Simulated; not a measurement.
# Cd2, PBE: a self-consistent calculation at fixed positions

Program: an electronic-structure code (development build), plane waves with its own PAW datasets. The cell is a known structure type with other elements put in, at an estimated volume. It was generated, and needn't be a real material.

## Input

Lengths are in Å, energies in eV and positions fractional. Keys for the starting density, mixing and convergence are left out.

```yaml
crystal:
  lattice:
    - [1.635992, 2.83362, 0.0]
    - [-1.635992, 2.83362, 0.0]
    - [0.0, 0.0, 5.123426]
  atoms:
    - { symbol: Cd, position: [0.33333, 0.33334, 0.25] }
    - { symbol: Cd, position: [0.66666, 0.66667, 0.75] }
kpoints:
  mp_grid: { grid: [6, 6, 4], shift: [0.0, 0.0, 0.0] }
magnetization:
  spin_polarized: false
scf:
  occupations: { method: methfessel_paxton, width: 0.0189 }
  lower_state_search: "off"
hamiltonian:
  pseudopotentials: { kind: paw }
  xc: pbe
basis:
  ecutwfc: 420
```

## Result

- Free energy: -16508.7678 eV per cell, -8254.3839 eV per atom (its zero depends on the PAW datasets)
- Energy extrapolated to zero smearing: -16508.7678 eV per cell
- Valence electrons: 40
- k-points at the start of the run: 21
- Spin: not polarised

Electrons near each atom are the smooth valence density's integral over a sphere (radii in Å: Cd 1.40). The spheres may overlap, only waves up to 11 Å⁻¹ are summed, and the values aren't ionic charges.

| Atom | Electrons |
|---|---|
| Cd 1 | 18.65 |
| Cd 2 | 18.65 |

Long-wave Fourier components of the smooth valence density, as its integral over the cell times exp(-iG·r), in electrons:

| h k l | d, Å | Re | Im |
|---|---|---|---|
| 0 1 0 | 2.834 | -12.9 | 0.00 |
| 1 0 0 | 2.834 | -12.9 | 0.00 |
| 1 1 0 | 2.834 | -12.9 | 0.00 |
| 0 0 2 | 2.562 | -23.8 | 0.00 |
| 0 1 1 | 2.480 | -20.0 | 0.00 |
| 0 1 -1 | 2.480 | 20.0 | 0.00 |
| 1 0 1 | 2.480 | -20.0 | 0.00 |
| 1 0 -1 | 2.480 | 20.0 | 0.00 |
| 1 1 1 | 2.480 | 20.0 | 0.00 |
| 1 1 -1 | 2.480 | -20.0 | 0.00 |
| 0 1 2 | 1.900 | 8.68 | 0.00 |
| 0 1 -2 | 1.900 | 8.68 | 0.00 |
| 1 0 2 | 1.900 | 8.68 | 0.00 |
| 1 0 -2 | 1.900 | 8.68 | 0.00 |

This state isn't known to be the ground state.
